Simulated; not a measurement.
# NbO6Ba2TbF, PBE: a self-consistent calculation at fixed positions

Program: an electronic-structure code (development build), plane waves with its own PAW datasets. The cell is a crystal's, with a point defect. It was generated, and needn't be a real material.

## Input

Lengths are in Å, energies in eV and positions fractional. Keys for the starting density, mixing and convergence are left out.

```yaml
crystal:
  lattice:
    - [0.093436, 6.345491, 0.069605]
    - [6.260859, 0.093436, -0.016164]
    - [3.188602, 3.170136, -4.286635]
  atoms:
    - { symbol: Nb, position: [0.489089, 0.471668, 0.01572] }
    - { symbol: O, position: [0.287012, 0.219602, 0.026148] }
    - { symbol: O, position: [0.226933, 0.698506, 0.007067] }
    - { symbol: O, position: [0.71295, 0.76694, 0.007865] }
    - { symbol: O, position: [0.739282, 0.297458, 0.998598] }
    - { symbol: Ba, position: [0.741974, 0.248752, 0.492412] }
    - { symbol: Ba, position: [0.251007, 0.744616, 0.502995] }
    - { symbol: O, position: [0.286018, 0.285985, 0.450208] }
    - { symbol: O, position: [0.719587, 0.699779, 0.569613] }
    - { symbol: Tb, position: [0.987391, 0.990166, 0.999471] }
    - { symbol: F, position: [0.666743, 0.853555, 0.452414] }
kpoints:
  mp_grid: { grid: [4, 4, 4], shift: [0.0, 0.0, 0.5] }
magnetization:
  spin_polarized: false
scf:
  occupations: { method: fermi_dirac }
  lower_state_search: "off"
hamiltonian:
  pseudopotentials: { kind: paw }
  xc: pbe
basis:
  ecutwfc: 420
```

## Result

- Free energy: -30604.3565 eV per cell, -2782.2142 eV per atom (its zero depends on the PAW datasets)
- Energy extrapolated to zero smearing: -30603.9280 eV per cell
- Valence electrons: 95
- k-points at the start of the run: 32
- Spin: not polarised

Electrons near each atom are the smooth valence density's integral over a sphere (radii in Å: Nb 1.40, O 0.95, Ba 1.40, Tb 1.40, F 0.96). The spheres may overlap, only waves up to 11 Å⁻¹ are summed, and the values aren't ionic charges.

| Atom | Electrons |
|---|---|
| Nb 1 | 12.18 |
| O 2 | 5.64 |
| O 3 | 5.62 |
| O 4 | 5.61 |
| O 5 | 5.72 |
| Ba 6 | 7.34 |
| Ba 7 | 7.35 |
| O 8 | 5.71 |
| O 9 | 7.28 |
| Tb 10 | 17.12 |
| F 11 | 7.96 |

Long-wave Fourier components of the smooth valence density, as its integral over the cell times exp(-iG·r), in electrons:

| h k l | d, Å | Re | Im |
|---|---|---|---|
| 1 0 0 | 5.165 | -2.29 | 5.78 |
| 0 1 1 | 5.079 | 0.02 | -5.34 |
| 1 0 1 | 5.056 | 6.11 | -1.88 |
| 0 1 0 | 5.052 | 4.69 | 3.91 |
| 1 1 1 | 4.522 | 28.1 | 5.22 |
| 1 -1 0 | 4.390 | 24.7 | 2.71 |
| 0 0 1 | 4.312 | 18.3 | -3.60 |
| 2 0 1 | 3.171 | 19.6 | 5.97 |
| 1 1 0 | 3.140 | 12.1 | 4.98 |
| 0 2 1 | 3.129 | 21.2 | -0.38 |
| 1 -1 -1 | 3.107 | 14.0 | -4.39 |
| 1 1 2 | 3.103 | 12.4 | 3.32 |
| 1 -1 1 | 3.047 | 16.5 | -7.13 |
| 2 1 1 | 2.732 | 5.49 | 5.40 |

This state isn't known to be the ground state.
